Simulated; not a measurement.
# Mo, a composed functional: a self-consistent calculation at fixed positions

Program: an electronic-structure code (development build), plane waves with its own PAW datasets. The system is an isolated atom, molecule or cluster in a periodic box.

## Input

Lengths are in Å, energies in eV and positions fractional. Keys for the starting density, mixing and convergence are left out.

```yaml
crystal:
  lattice:
    - [8.311251, 0.0, 0.0]
    - [0.0, 8.311251, 0.0]
    - [0.0, 0.0, 8.311251]
  atoms:
    - { symbol: Mo, position: [0.5, 0.5, 0.5], spin: 4.0 }
kpoints:
  mp_grid: { grid: [1, 1, 1], shift: [0.0, 0.0, 0.0] }
magnetization:
  spin_polarized: true
scf:
  occupations: { method: fermi_dirac, width: 0.0203 }
hamiltonian:
  pseudopotentials: { kind: paw }
  xc:
    exchange: { pbe: { weight: 1.0, kappa: 0.669, mu: 0.2284 } }
    correlation: pbe
basis:
  ecutwfc: 420
```

## Result

- Free energy: -4952.5741 eV per cell, -4952.5741 eV per atom (its zero depends on the PAW datasets)
- Energy extrapolated to zero smearing: -4952.5741 eV per cell
- Valence electrons: 14
- k-points at the start of the run: 1
- Spin: collinear
- Total spin moment of the cell: about 6.0 μB

Electrons near each atom are the smooth valence density's integral over a sphere (radii in Å: Mo 1.40). The spheres may overlap, only waves up to 11 Å⁻¹ are summed, and the values aren't ionic charges. The spin moments are the program's own, from other spheres that don't overlap.

| Atom | Electrons | Spin moment, μB |
|---|---|---|
| Mo 1 | 12.22 | 5.97 |

Long-wave Fourier components of the smooth valence density, as its integral over the cell times exp(-iG·r), in electrons:

| h k l | d, Å | Re | Im |
|---|---|---|---|
| 0 0 1 | 8.311 | -12.7 | 0.00 |
| 0 1 0 | 8.311 | -12.7 | 0.00 |
| 1 0 0 | 8.311 | -12.7 | 0.00 |
| 0 1 1 | 5.877 | 11.7 | 0.00 |
| 0 1 -1 | 5.877 | 11.7 | 0.00 |
| 1 0 1 | 5.877 | 11.7 | 0.00 |
| 1 0 -1 | 5.877 | 11.7 | 0.00 |
| 1 1 0 | 5.877 | 11.7 | 0.00 |
| 1 -1 0 | 5.877 | 11.7 | 0.00 |
| 1 1 1 | 4.798 | -10.8 | 0.00 |
| 1 1 -1 | 4.798 | -10.8 | 0.00 |
| 1 -1 1 | 4.798 | -10.8 | 0.00 |
| 1 -1 -1 | 4.798 | -10.8 | 0.00 |
| 0 0 2 | 4.156 | 10.0 | 0.00 |

This state isn't known to be the ground state.
